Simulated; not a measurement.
# Sr2HgN2, a composed functional: a self-consistent calculation at fixed positions

Program: an electronic-structure code (development build), plane waves with its own PAW datasets. The cell is disordered. It was generated, and needn't be a real material.

## Input

Lengths are in Å, energies in eV and positions fractional. Keys for the starting density, mixing and convergence are left out.

```yaml
crystal:
  lattice:
    - [5.862049, -0.731735, 0.472444]
    - [0.047242, 4.638739, -0.012367]
    - [0.353189, 0.081256, 4.033374]
  atoms:
    - { symbol: Sr, position: [0.241402, 0.105572, 0.735869] }
    - { symbol: Sr, position: [0.714424, 0.628523, 0.41118] }
    - { symbol: Hg, position: [0.212763, 0.598676, 0.276048] }
    - { symbol: "N", position: [0.975679, 0.515928, 0.851625] }
    - { symbol: "N", position: [0.519516, 0.807002, 0.954463] }
kpoints:
  mp_grid: { grid: [3, 4, 5], shift: [0.0, 0.5, 0.5] }
magnetization:
  spin_polarized: false
scf:
  occupations: { method: fermi_dirac }
  lower_state_search: "off"
hamiltonian:
  pseudopotentials: { kind: paw }
  xc: { exchange: pbe, correlation: pbe }
basis:
  ecutwfc: 420
```

## Result

- Free energy: -21668.3730 eV per cell, -4333.6746 eV per atom (its zero depends on the PAW datasets)
- Energy extrapolated to zero smearing: -21668.3509 eV per cell
- Valence electrons: 50
- k-points at the start of the run: 30
- Spin: not polarised

Electrons near each atom are the smooth valence density's integral over a sphere (radii in Å: Sr 1.40, Hg 1.40, N 1.02). The spheres may overlap, only waves up to 11 Å⁻¹ are summed, and the values aren't ionic charges.

| Atom | Electrons |
|---|---|
| Sr 1 | 8.15 |
| Sr 2 | 8.16 |
| Hg 3 | 18.79 |
| N 4 | 4.54 |
| N 5 | 4.62 |

Long-wave Fourier components of the smooth valence density, as its integral over the cell times exp(-iG·r), in electrons:

| h k l | d, Å | Re | Im |
|---|---|---|---|
| 1 0 0 | 5.806 | 2.69 | -15.8 |
| 0 1 0 | 4.606 | -15.4 | 14.8 |
| 0 0 1 | 3.993 | -1.58 | -7.34 |
| 1 -1 0 | 3.836 | -7.12 | 5.23 |
| 1 0 1 | 3.579 | -6.74 | -1.10 |
| 1 1 0 | 3.417 | -6.59 | 0.09 |
| 0 1 1 | 3.075 | 14.2 | 12.7 |
| 1 0 -1 | 3.061 | 4.58 | -0.35 |
| 0 1 -1 | 2.962 | -7.18 | -13.4 |
| 2 0 0 | 2.903 | -12.9 | -7.68 |
| 1 -1 1 | 2.881 | 5.02 | 10.5 |
| 1 1 1 | 2.774 | 11.4 | -9.60 |
| 1 -1 -1 | 2.663 | -13.1 | -3.40 |
| 2 -1 0 | 2.598 | 1.16 | 6.48 |

This state isn't known to be the ground state.
